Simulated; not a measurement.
# Y2N2SrTiO3, r2SCAN: a self-consistent calculation at fixed positions

Program: an electronic-structure code (development build), plane waves with its own PAW datasets. The cell is a stack of two films. It was generated, and needn't be a real material.

## Input

Lengths are in Å, energies in eV and positions fractional. Keys for the starting density, mixing and convergence are left out.

```yaml
crystal:
  lattice:
    - [3.658514, -0.032293, -0.011482]
    - [-0.032293, 3.720522, 0.01475]
    - [-0.028644, 0.036798, 9.192416]
  atoms:
    - { symbol: "Y", position: [0.827525, 0.033524, 0.119317] }
    - { symbol: "Y", position: [0.316485, 0.534894, 0.353508] }
    - { symbol: "N", position: [0.320157, 0.526742, 0.116636] }
    - { symbol: "N", position: [0.828336, 0.049783, 0.344347] }
    - { symbol: Sr, position: [0.737683, 0.468059, 0.627612] }
    - { symbol: Ti, position: [0.245205, 0.970199, 0.866152] }
    - { symbol: O, position: [0.237669, 0.470629, 0.864874] }
    - { symbol: O, position: [0.244628, 0.98548, 0.621949] }
    - { symbol: O, position: [0.74834, 0.971215, 0.871417] }
kpoints:
  mp_grid: { grid: [5, 5, 2], shift: [0.0, 0.5, 0.0] }
magnetization:
  spin_polarized: true
scf:
  occupations: { method: fermi_dirac }
hamiltonian:
  pseudopotentials: { kind: paw }
  xc: r2scan
basis:
  ecutwfc: 500
```

## Result

- Free energy: -16264.8956 eV per cell, -1807.2106 eV per atom (its zero depends on the PAW datasets)
- Energy extrapolated to zero smearing: -16264.8938 eV per cell
- Valence electrons: 72
- k-points at the start of the run: 26
- Spin: collinear, with every site's spin moment under 0.01 μB

Electrons near each atom are the smooth valence density's integral over a sphere (radii in Å: Y 1.40, N 1.02, Sr 1.40, Ti 1.40, O 0.95). The spheres may overlap, only waves up to 11 Å⁻¹ are summed, and the values aren't ionic charges.

| Atom | Electrons |
|---|---|
| Y 1 | 9.14 |
| Y 2 | 9.00 |
| N 3 | 4.77 |
| N 4 | 4.83 |
| Sr 5 | 8.10 |
| Ti 6 | 12.35 |
| O 7 | 5.80 |
| O 8 | 5.63 |
| O 9 | 5.89 |

Long-wave Fourier components of the smooth valence density, as its integral over the cell times exp(-iG·r), in electrons:

| h k l | d, Å | Re | Im |
|---|---|---|---|
| 0 0 1 | 9.192 | 7.06 | 5.50 |
| 0 0 2 | 4.596 | -4.80 | 7.13 |
| 0 1 0 | 3.720 | 7.49 | 0.29 |
| 1 0 0 | 3.658 | 0.93 | -7.77 |
| 0 1 1 | 3.458 | 7.36 | 6.26 |
| 0 1 -1 | 3.439 | 9.26 | -4.50 |
| 1 0 -1 | 3.406 | -3.52 | -2.33 |
| 1 0 1 | 3.392 | 7.13 | -2.66 |
| 0 0 3 | 3.064 | -3.68 | 6.80 |
| 0 1 2 | 2.903 | -2.22 | 3.45 |
| 0 1 -2 | 2.881 | 2.37 | -3.32 |
| 1 0 -2 | 2.871 | -9.84 | 1.68 |
| 1 0 2 | 2.854 | 9.57 | 0.32 |
| 1 -1 0 | 2.631 | 2.96 | 8.77 |

This state isn't known to be the ground state.
